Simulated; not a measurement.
# N2CLi2, PBE: a self-consistent calculation at fixed positions

Program: an electronic-structure code (development build), plane waves with its own PAW datasets. The cell is strained, with displaced atoms. It was generated, and needn't be a real material.

## Input

Lengths are in Å, energies in eV and positions fractional. Keys for the starting density, mixing and convergence are left out.

```yaml
crystal:
  lattice:
    - [-0.036418, 3.640481, 0.050912]
    - [3.726612, -0.036418, -0.00955]
    - [1.856323, 1.742186, -4.395434]
  atoms:
    - { symbol: "N", position: [0.142562, 0.137165, 0.722753] }
    - { symbol: "N", position: [0.854749, 0.853923, 0.285958] }
    - { symbol: C, position: [0.98339, 0.004939, 0.00338] }
    - { symbol: Li, position: [0.747605, 0.251518, 0.510947] }
    - { symbol: Li, position: [0.25439, 0.746051, 0.495059] }
kpoints:
  mp_grid: { grid: [5, 5, 4], shift: [0.0, 0.0, 0.0] }
magnetization:
  spin_polarized: false
scf:
  occupations: { method: fermi_dirac, width: 0.0119 }
  lower_state_search: "off"
hamiltonian:
  pseudopotentials: { kind: paw }
  xc: pbe
basis:
  ecutwfc: 420
```

## Result

- Free energy: -1431.6741 eV per cell, -286.3348 eV per atom (its zero depends on the PAW datasets)
- Energy extrapolated to zero smearing: -1431.6741 eV per cell
- Valence electrons: 20
- k-points at the start of the run: 51
- Spin: not polarised

Electrons near each atom are the smooth valence density's integral over a sphere (radii in Å: N 1.02, C 1.06, Li 1.40). The spheres may overlap, only waves up to 11 Å⁻¹ are summed, and the values aren't ionic charges.

| Atom | Electrons |
|---|---|
| N 1 | 5.33 |
| N 2 | 5.33 |
| C 3 | 5.13 |
| Li 4 | 3.28 |
| Li 5 | 3.28 |

Long-wave Fourier components of the smooth valence density, as the integral over the cell of the density times exp(-iG·r), in electrons:

| h k l | d, Å | Re | Im |
|---|---|---|---|
| 0 0 1 | 4.415 | -3.38 | 0.07 |
| 0 1 1 | 3.439 | 7.64 | -0.12 |
| 0 1 0 | 3.427 | 7.21 | 0.07 |
| 1 0 0 | 3.397 | 7.06 | 0.29 |
| 1 0 1 | 3.332 | 7.16 | 0.10 |
| 1 -1 0 | 2.629 | 4.47 | 0.17 |
| 1 1 1 | 2.578 | 4.33 | 0.21 |
| 1 0 -1 | 2.320 | -3.07 | 0.00 |
| 0 1 2 | 2.315 | -3.62 | 0.03 |
| 0 1 -1 | 2.304 | -3.33 | -0.27 |
| 1 -1 -1 | 2.282 | 3.57 | 0.22 |
| 1 0 2 | 2.258 | -2.82 | 0.27 |
| 1 1 0 | 2.242 | 3.50 | 0.06 |
| 1 -1 1 | 2.236 | 3.67 | 0.08 |

This state isn't known to be the ground state.
